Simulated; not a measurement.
# Ga3Rh3La3, PBEsol: a self-consistent calculation at fixed positions

Program: an electronic-structure code (development build), plane waves with its own PAW datasets. The cell is a known structure type with other elements put in, at an estimated volume. It was generated, and needn't be a real material.

## Input

Lengths are in Å, energies in eV and positions fractional. Keys for the starting density, mixing and convergence are left out.

```yaml
crystal:
  lattice:
    - [3.729366, 6.459448, 0.0]
    - [-3.729366, 6.459448, 0.0]
    - [0.0, 0.0, 3.651681]
  atoms:
    - { symbol: Ga, position: [0.7349, 0.2651, 0.5] }
    - { symbol: Ga, position: [0.2651, 0.0, 0.5] }
    - { symbol: Ga, position: [0.0, 0.7349, 0.5] }
    - { symbol: Rh, position: [0.3333, 0.3334, 0.5] }
    - { symbol: Rh, position: [0.6667, 0.6666, 0.5] }
    - { symbol: La, position: [0.40225, 0.59775, 0.0] }
    - { symbol: La, position: [0.59775, 0.0, 0.0] }
    - { symbol: La, position: [0.0, 0.40225, 0.0] }
    - { symbol: Rh, position: [0.0, 0.0, 0.0] }
kpoints:
  mp_grid: { grid: [3, 3, 5], shift: [0.0, 0.0, 0.0] }
magnetization:
  spin_polarized: false
scf:
  occupations: { method: fermi_dirac, width: 0.0697 }
  lower_state_search: "off"
hamiltonian:
  pseudopotentials: { kind: paw }
  xc: pbesol
basis:
  ecutwfc: 420
```

## Result

- Free energy: -48736.2338 eV per cell, -5415.1371 eV per atom (its zero depends on the PAW datasets)
- Energy extrapolated to zero smearing: -48736.1729 eV per cell
- Valence electrons: 123
- k-points at the start of the run: 12
- Spin: not polarised

Electrons near each atom are the smooth valence density's integral over a sphere (radii in Å: Ga 1.40, Rh 1.40, La 1.40). The spheres may overlap, only waves up to 11 Å⁻¹ are summed, and the values aren't ionic charges.

| Atom | Electrons |
|---|---|
| Ga 1 | 12.14 |
| Ga 2 | 12.15 |
| Ga 3 | 12.14 |
| Rh 4 | 16.41 |
| Rh 5 | 16.41 |
| La 6 | 8.45 |
| La 7 | 8.45 |
| La 8 | 8.45 |
| Rh 9 | 16.28 |

Long-wave Fourier components of the smooth valence density, as the integral over the cell of the density times exp(-iG·r), in electrons:

| h k l | d, Å | Re | Im |
|---|---|---|---|
| 0 1 0 | 6.460 | 4.10 | 0.00 |
| 1 1 0 | 6.459 | 4.12 | 0.00 |
| 1 0 0 | 6.459 | 4.12 | 0.00 |
| 1 2 0 | 3.729 | 18.6 | -10.4 |
| 1 -1 0 | 3.729 | 18.6 | -10.4 |
| 2 1 0 | 3.729 | 18.6 | 10.4 |
| 0 0 1 | 3.652 | -26.2 | 0.00 |
| 0 2 0 | 3.230 | -1.50 | 0.00 |
| 2 2 0 | 3.230 | -1.52 | 0.00 |
| 2 0 0 | 3.230 | -1.52 | 0.00 |
| 0 1 1 | 3.179 | 12.2 | 0.00 |
| 0 1 -1 | 3.179 | 12.2 | 0.00 |
| 1 0 1 | 3.179 | 12.2 | 0.00 |
| 1 0 -1 | 3.179 | 12.2 | 0.00 |

This state isn't known to be the ground state.
